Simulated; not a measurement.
# GeAg2S4Sr, r2SCAN: a self-consistent calculation at fixed positions

Program: an electronic-structure code (development build), plane waves with its own PAW datasets. The cell is a known structure type with other elements put in, then strained and with its atoms displaced. It was generated, and needn't be a real material.

## Input

Lengths are in Å, energies in eV and positions fractional. Keys for the starting density, mixing and convergence are left out.

```yaml
crystal:
  lattice:
    - [-3.351519, 3.264147, 4.10031]
    - [3.359711, -3.275816, 4.117224]
    - [3.63954, 3.563836, -4.110248]
  atoms:
    - { symbol: Ge, position: [0.514796, 0.506955, 0.996158] }
    - { symbol: Ag, position: [0.759746, 0.244266, 0.508818] }
    - { symbol: Ag, position: [0.273412, 0.744762, 0.502229] }
    - { symbol: S, position: [0.533726, 0.510941, 0.37777] }
    - { symbol: S, position: [0.456326, 0.829018, 0.014015] }
    - { symbol: S, position: [0.138998, 0.143257, 0.62309] }
    - { symbol: S, position: [0.841955, 0.437486, 0.978311] }
    - { symbol: Sr, position: [0.011951, 0.995029, 0.000962] }
kpoints:
  mp_grid: { grid: [4, 4, 4], shift: [0.0, 0.5, 0.5] }
magnetization:
  spin_polarized: false
scf:
  occupations: { method: methfessel_paxton, width: 0.1096 }
  lower_state_search: "off"
hamiltonian:
  pseudopotentials: { kind: paw }
  xc: r2scan
basis:
  ecutwfc: 500
```

## Result

- Free energy: -26695.4037 eV per cell, -3336.9255 eV per atom (its zero depends on the PAW datasets)
- Energy extrapolated to zero smearing: -26695.4037 eV per cell
- Valence electrons: 86
- k-points at the start of the run: 32
- Spin: not polarised

Electrons near each atom are the smooth valence density's integral over a sphere (radii in Å: Ge 1.40, Ag 1.40, S 1.32, Sr 1.40). The spheres may overlap, only waves up to 11 Å⁻¹ are summed, and the values aren't ionic charges.

| Atom | Electrons |
|---|---|
| Ge 1 | 13.30 |
| Ag 2 | 18.08 |
| Ag 3 | 17.94 |
| S 4 | 5.34 |
| S 5 | 5.51 |
| S 6 | 5.34 |
| S 7 | 5.40 |
| Sr 8 | 7.89 |

Long-wave Fourier components of the smooth valence density, as its integral over the cell times exp(-iG·r), in electrons:

| h k l | d, Å | Re | Im |
|---|---|---|---|
| 0 1 0 | 5.326 | -8.58 | -0.29 |
| 1 0 -1 | 5.315 | -5.98 | -0.80 |
| 0 1 -1 | 5.251 | -9.64 | 1.22 |
| 1 0 0 | 5.236 | -9.63 | 0.74 |
| 0 0 1 | 5.091 | -11.1 | 1.61 |
| 1 -1 0 | 4.684 | -11.1 | 3.25 |
| 1 1 -1 | 4.109 | -18.8 | -1.85 |
| 1 -1 -1 | 3.490 | 33.4 | -3.26 |
| 1 -1 1 | 3.405 | 33.1 | -4.95 |
| 1 1 -2 | 3.198 | 41.7 | -11.1 |
| 1 1 0 | 3.196 | 42.1 | -12.9 |
| 0 2 -1 | 3.094 | 37.4 | 10.3 |
| 2 0 -1 | 3.083 | 38.3 | 1.98 |
| 0 1 1 | 2.996 | -3.02 | 5.59 |

This state isn't known to be the ground state.
